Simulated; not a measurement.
# CrCu, r2SCAN: a self-consistent calculation at fixed positions

Program: an electronic-structure code (development build), plane waves with its own PAW datasets. The system is an isolated atom, molecule or cluster in a periodic box.

## Input

Lengths are in Å, energies in eV and positions fractional. Keys for the starting density, mixing and convergence are left out.

```yaml
crystal:
  lattice:
    - [11.795731, 0.0, 0.0]
    - [0.0, 11.795731, 0.0]
    - [0.0, 0.0, 11.795731]
  atoms:
    - { symbol: Cr, position: [0.5, 0.5, 0.310494592], spin: 6.0 }
    - { symbol: Cu, position: [0.5, 0.5, 0.689505408], spin: 1.0 }
kpoints:
  mp_grid: { grid: [1, 1, 1], shift: [0.0, 0.0, 0.0] }
magnetization:
  spin_polarized: true
scf:
  occupations: { method: gaussian, width: 0.0114 }
hamiltonian:
  pseudopotentials: { kind: paw }
  xc: r2scan
basis:
  ecutwfc: 500
```

## Result

- Free energy: -10006.7008 eV per cell, -5003.3504 eV per atom (its zero depends on the PAW datasets)
- Energy extrapolated to zero smearing: -10006.7008 eV per cell
- Valence electrons: 33
- k-points at the start of the run: 1
- Spin: collinear
- Total spin moment of the cell: about 5.0 μB

Electrons near each atom are the smooth valence density's integral over a sphere (radii in Å: Cr 1.40, Cu 1.40). The spheres may overlap, only waves up to 11 Å⁻¹ are summed, and the values aren't ionic charges. The spin moments are the program's own, from other spheres that don't overlap.

| Atom | Electrons | Spin moment, μB |
|---|---|---|
| Cr 1 | 12.77 | 5.51 |
| Cu 2 | 17.94 | -0.72 |

Long-wave Fourier components of the smooth valence density, as its integral over the cell times exp(-iG·r), in electrons:

| h k l | d, Å | Re | Im |
|---|---|---|---|
| 0 0 1 | 11.796 | -12.0 | 4.79 |
| 0 1 0 | 11.796 | -32.1 | 0.00 |
| 1 0 0 | 11.796 | -32.1 | 0.00 |
| 0 1 1 | 8.341 | 11.7 | -4.81 |
| 0 1 -1 | 8.341 | 11.7 | 4.81 |
| 1 0 1 | 8.341 | 11.7 | -4.81 |
| 1 0 -1 | 8.341 | 11.7 | 4.81 |
| 1 1 0 | 8.341 | 31.4 | 0.00 |
| 1 -1 0 | 8.341 | 31.4 | 0.00 |
| 1 1 1 | 6.810 | -11.4 | 4.83 |
| 1 1 -1 | 6.810 | -11.4 | -4.83 |
| 1 -1 1 | 6.810 | -11.4 | 4.83 |
| 1 -1 -1 | 6.810 | -11.4 | -4.83 |
| 0 0 2 | 5.898 | -21.6 | -3.59 |

This state isn't known to be the ground state.
